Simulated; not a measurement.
# BOs, PBE: a self-consistent calculation at fixed positions

Program: an electronic-structure code (development build), plane waves with its own PAW datasets. The system is an isolated atom, molecule or cluster in a periodic box.

## Input

Lengths are in Å, energies in eV and positions fractional. Keys for the starting density, mixing and convergence are left out.

```yaml
crystal:
  lattice:
    - [8.355324, 0.0, 0.0]
    - [0.0, 8.377535, 0.0]
    - [0.0, 0.0, 10.718922]
  atoms:
    - { symbol: B, position: [0.486872, 0.873383, 0.44958] }
    - { symbol: Os, position: [0.210336, 0.00132, 0.294272] }
kpoints:
  mp_grid: { grid: [1, 1, 1], shift: [0.0, 0.0, 0.0] }
magnetization:
  spin_polarized: false
scf:
  occupations: { method: fermi_dirac }
  lower_state_search: "off"
hamiltonian:
  pseudopotentials: { kind: paw }
  xc: pbe
basis:
  ecutwfc: 420
```

## Result

- Free energy: -11525.9338 eV per cell, -5762.9669 eV per atom (its zero depends on the PAW datasets)
- Energy extrapolated to zero smearing: -11525.6331 eV per cell
- Valence electrons: 19
- k-points at the start of the run: 1
- Spin: not polarised

Electrons near each atom are the smooth valence density's integral over a sphere (radii in Å: B 1.15, Os 1.40). The spheres may overlap, only waves up to 11 Å⁻¹ are summed, and the values aren't ionic charges.

| Atom | Electrons |
|---|---|
| B 1 | 1.82 |
| Os 2 | 14.11 |

Long-wave Fourier components of the smooth valence density, as its integral over the cell times exp(-iG·r), in electrons:

| h k l | d, Å | Re | Im |
|---|---|---|---|
| 0 0 1 | 10.719 | -6.76 | -15.5 |
| 0 1 0 | 8.377 | 16.5 | 1.73 |
| 1 0 0 | 8.355 | 1.07 | -14.5 |
| 0 1 1 | 6.601 | -5.02 | -15.6 |
| 0 1 -1 | 6.601 | -5.88 | 12.4 |
| 1 0 1 | 6.590 | -11.9 | 1.40 |
| 1 0 -1 | 6.590 | 14.4 | 6.48 |
| 1 1 0 | 5.916 | 1.76 | -14.9 |
| 1 -1 0 | 5.916 | 1.71 | -11.7 |
| 0 0 2 | 5.359 | -9.40 | 8.24 |
| 1 1 1 | 5.179 | -12.2 | 2.48 |
| 1 1 -1 | 5.179 | 13.0 | 7.55 |
| 1 -1 1 | 5.179 | -11.1 | -0.37 |
| 1 -1 -1 | 5.179 | 12.2 | 4.76 |

This state isn't known to be the ground state.
